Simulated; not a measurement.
# K4O4Cu4, r2SCAN +U: a self-consistent calculation at fixed positions

Program: an electronic-structure code (development build), plane waves with its own PAW datasets. The cell is a known structure type with other elements put in, then strained and with its atoms displaced. It was generated, and needn't be a real material.

## Input

Lengths are in Å, energies in eV and positions fractional. Keys for the starting density, mixing and convergence are left out.

```yaml
crystal:
  lattice:
    - [-0.183603, 0.011651, 5.342441]
    - [4.646466, -4.75635, 2.493842]
    - [4.817394, 4.743674, -2.82743]
  atoms:
    - { symbol: K, position: [0.786876, 0.190033, 0.175113] }
    - { symbol: K, position: [0.06292, 0.143181, 0.822428] }
    - { symbol: K, position: [0.772477, 0.828974, 0.808713] }
    - { symbol: K, position: [0.424883, 0.809141, 0.180098] }
    - { symbol: O, position: [0.254245, 0.183419, 0.220362] }
    - { symbol: O, position: [0.531439, 0.174575, 0.784526] }
    - { symbol: O, position: [0.260075, 0.800717, 0.801406] }
    - { symbol: O, position: [0.947704, 0.802997, 0.211206] }
    - { symbol: Cu, position: [0.366881, 0.214989, 0.490242] }
    - { symbol: Cu, position: [0.402759, 0.492944, 0.775995] }
    - { symbol: Cu, position: [0.143989, 0.778947, 0.515092] }
    - { symbol: Cu, position: [0.087846, 0.496483, 0.197727] }
kpoints:
  mp_grid: { grid: [4, 3, 3], shift: [0.5, 0.5, 0.0] }
magnetization:
  spin_polarized: false
scf:
  occupations: { method: fermi_dirac, width: 0.0236 }
  lower_state_search: "off"
hamiltonian:
  pseudopotentials: { kind: paw }
  xc: r2scan
  hubbard: { projectors: atomic, sites: [{ species: Cu, l: d, u_eff: 2.14 }] }
basis:
  ecutwfc: 500
```

## Result

- Free energy: -34968.0680 eV per cell, -2914.0057 eV per atom (its zero depends on the PAW datasets)
- Energy extrapolated to zero smearing: -34968.0680 eV per cell
- Valence electrons: 136
- k-points at the start of the run: 18
- Spin: not polarised

Electrons near each atom are the smooth valence density's integral over a sphere (radii in Å: K 1.40, O 0.95, Cu 1.40). The spheres may overlap, only waves up to 11 Å⁻¹ are summed, and the values aren't ionic charges.

| Atom | Electrons |
|---|---|
| K 1 | 7.96 |
| K 2 | 7.95 |
| K 3 | 7.93 |
| K 4 | 7.90 |
| O 5 | 5.64 |
| O 6 | 5.59 |
| O 7 | 5.63 |
| O 8 | 5.56 |
| Cu 9 | 18.88 |
| Cu 10 | 18.36 |
| Cu 11 | 18.60 |
| Cu 12 | 18.35 |

Eigenvalues of the Hubbard occupation matrices (for one spin):

- Cu 9 3d: 0.90 0.99 1.00 1.00 1.00
- Cu 10 3d: 0.93 1.00 1.00 1.00 1.00
- Cu 11 3d: 0.91 1.00 1.00 1.00 1.00
- Cu 12 3d: 0.92 1.00 1.00 1.00 1.00

Long-wave Fourier components of the smooth valence density, as the integral over the cell of the density times exp(-iG·r), in electrons:

| h k l | d, Å | Re | Im |
|---|---|---|---|
| 0 1 0 | 6.711 | -5.53 | 0.24 |
| 0 0 1 | 6.694 | -8.26 | 1.42 |
| 1 0 -1 | 4.788 | 3.16 | 47.8 |
| 0 1 -1 | 4.756 | -4.71 | -1.64 |
| 0 1 1 | 4.723 | -10.6 | 2.15 |
| 1 0 0 | 4.660 | 1.68 | -44.7 |
| 1 1 -1 | 4.643 | 5.16 | -41.6 |
| 1 1 0 | 4.511 | 1.32 | 33.1 |
| 1 -1 -1 | 3.425 | -2.42 | 4.31 |
| 1 0 -2 | 3.414 | 1.01 | 5.25 |
| 1 -1 0 | 3.383 | -0.24 | -6.82 |
| 1 1 -2 | 3.366 | -1.68 | -6.77 |
| 0 2 0 | 3.355 | -24.0 | -1.52 |
| 0 0 2 | 3.347 | -27.9 | -5.14 |

This state isn't known to be the ground state.
